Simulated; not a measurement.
# Zn2Se2SrAs4Rh6, r2SCAN: a self-consistent calculation at fixed positions

Program: an electronic-structure code (development build), plane waves with its own PAW datasets. The cell is a stack of two films. It was generated, and needn't be a real material.

## Input

Lengths are in Å, energies in eV and positions fractional. Keys for the starting density, mixing and convergence are left out.

```yaml
crystal:
  lattice:
    - [3.844544, -0.200085, 0.07986]
    - [-0.352424, 6.936569, 0.175196]
    - [0.213216, 0.265562, 10.933228]
  atoms:
    - { symbol: Zn, position: [0.267123, 0.122069, 0.114962] }
    - { symbol: Zn, position: [0.778323, 0.614117, 0.21295] }
    - { symbol: Se, position: [0.295515, 0.515138, 0.106799] }
    - { symbol: Se, position: [0.766401, 0.011034, 0.210865] }
    - { symbol: Sr, position: [0.907009, 0.561019, 0.86936] }
    - { symbol: As, position: [0.42981, 0.7736, 0.374772] }
    - { symbol: As, position: [0.424565, 0.34058, 0.36701] }
    - { symbol: As, position: [0.416765, 0.560323, 0.629242] }
    - { symbol: Rh, position: [0.91155, 0.353271, 0.541821] }
    - { symbol: Rh, position: [0.912005, 0.757472, 0.547505] }
    - { symbol: Rh, position: [0.945256, 0.047173, 0.917226] }
    - { symbol: As, position: [0.89616, 0.047748, 0.660729] }
    - { symbol: Rh, position: [0.423594, 0.856591, 0.751478] }
    - { symbol: Rh, position: [0.427012, 0.243127, 0.740901] }
    - { symbol: Rh, position: [0.420862, 0.050341, 0.498415] }
kpoints:
  mp_grid: { grid: [5, 3, 2], shift: [0.5, 0.5, 0.5] }
magnetization:
  spin_polarized: false
scf:
  occupations: { method: fermi_dirac }
  lower_state_search: "off"
hamiltonian:
  pseudopotentials: { kind: paw }
  xc: r2scan
basis:
  ecutwfc: 500
```

## Result

- Free energy: -79115.5022 eV per cell, -5274.3668 eV per atom (its zero depends on the PAW datasets)
- Energy extrapolated to zero smearing: -79115.3529 eV per cell
- Valence electrons: 228
- k-points at the start of the run: 15
- Spin: not polarised

Electrons near each atom are the smooth valence density's integral over a sphere (radii in Å: Zn 1.40, Se 1.40, Sr 1.40, As 1.40, Rh 1.40). The spheres may overlap, only waves up to 11 Å⁻¹ are summed, and the values aren't ionic charges.

| Atom | Electrons |
|---|---|
| Zn 1 | 11.44 |
| Zn 2 | 11.35 |
| Se 3 | 15.20 |
| Se 4 | 15.20 |
| Sr 5 | 8.06 |
| As 6 | 14.11 |
| As 7 | 13.97 |
| As 8 | 14.45 |
| Rh 9 | 16.30 |
| Rh 10 | 16.45 |
| Rh 11 | 15.95 |
| As 12 | 14.65 |
| Rh 13 | 16.41 |
| Rh 14 | 16.32 |
| Rh 15 | 16.39 |

Long-wave Fourier components of the smooth valence density, as its integral over the cell times exp(-iG·r), in electrons:

| h k l | d, Å | Re | Im |
|---|---|---|---|
| 0 0 1 | 10.915 | -38.3 | 14.7 |
| 0 1 0 | 6.902 | 18.2 | -3.48 |
| 0 1 1 | 5.978 | 7.32 | 7.84 |
| 0 1 -1 | 5.699 | -1.53 | -18.0 |
| 0 0 2 | 5.457 | -7.82 | -30.7 |
| 0 1 2 | 4.395 | -8.46 | 3.29 |
| 0 1 -2 | 4.175 | -4.18 | -13.1 |
| 1 0 0 | 3.827 | -18.4 | -5.34 |
| 1 0 1 | 3.662 | 19.0 | 3.38 |
| 0 0 3 | 3.638 | -19.0 | 0.63 |
| 1 0 -1 | 3.562 | 15.7 | -12.7 |
| 1 -1 0 | 3.505 | 17.2 | 12.2 |
| 0 2 0 | 3.451 | 20.5 | -16.6 |
| 1 -1 1 | 3.351 | 17.5 | 2.54 |

This state isn't known to be the ground state.
